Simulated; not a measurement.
# Pd2Bi2, r2SCAN: a self-consistent calculation at fixed positions

Program: an electronic-structure code (development build), plane waves with its own PAW datasets. The cell is a known structure type with other elements put in, at an estimated volume. It was generated, and needn't be a real material.

## Input

Lengths are in Å, energies in eV and positions fractional. Keys for the starting density, mixing and convergence are left out.

```yaml
crystal:
  lattice:
    - [4.247976, 0.0, 0.0]
    - [-2.123988, 3.678855, 0.0]
    - [0.0, 0.0, 5.404725]
  atoms:
    - { symbol: Pd, position: [0.0, 0.0, 0.0] }
    - { symbol: Pd, position: [0.0, 0.0, 0.5] }
    - { symbol: Bi, position: [0.33333, 0.66667, 0.25] }
    - { symbol: Bi, position: [0.66666, 0.33333, 0.75] }
kpoints:
  mp_grid: { grid: [5, 5, 4], shift: [0.0, 0.0, 0.5] }
magnetization:
  spin_polarized: false
scf:
  occupations: { method: fermi_dirac }
  lower_state_search: "off"
hamiltonian:
  pseudopotentials: { kind: paw }
  xc: r2scan
basis:
  ecutwfc: 500
```

## Result

- Free energy: -38794.6618 eV per cell, -9698.6654 eV per atom (its zero depends on the PAW datasets)
- Energy extrapolated to zero smearing: -38794.6300 eV per cell
- Valence electrons: 66
- k-points at the start of the run: 10
- Spin: not polarised

Electrons near each atom are the smooth valence density's integral over a sphere (radii in Å: Pd 1.40, Bi 1.40). The spheres may overlap, only waves up to 11 Å⁻¹ are summed, and the values aren't ionic charges.

| Atom | Electrons |
|---|---|
| Pd 1 | 17.50 |
| Pd 2 | 17.50 |
| Bi 3 | 12.93 |
| Bi 4 | 12.93 |

Long-wave Fourier components of the smooth valence density, as its integral over the cell times exp(-iG·r), in electrons:

| h k l | d, Å | Re | Im |
|---|---|---|---|
| 1 0 0 | 3.679 | 17.3 | 0.00 |
| 1 -1 0 | 3.679 | 17.3 | 0.00 |
| 0 1 0 | 3.679 | 17.3 | 0.00 |
| 0 1 1 | 3.041 | 13.8 | 0.00 |
| 0 1 -1 | 3.041 | -13.8 | 0.00 |
| 1 0 1 | 3.041 | -13.8 | 0.00 |
| 1 0 -1 | 3.041 | 13.8 | 0.00 |
| 1 -1 1 | 3.041 | 13.8 | 0.00 |
| 1 -1 -1 | 3.041 | -13.8 | 0.00 |
| 0 0 2 | 2.702 | 7.39 | 0.00 |
| 0 1 2 | 2.178 | 21.8 | 0.00 |
| 0 1 -2 | 2.178 | 21.8 | 0.00 |
| 1 0 2 | 2.178 | 21.8 | 0.00 |
| 1 0 -2 | 2.178 | 21.8 | 0.00 |

This state isn't known to be the ground state.
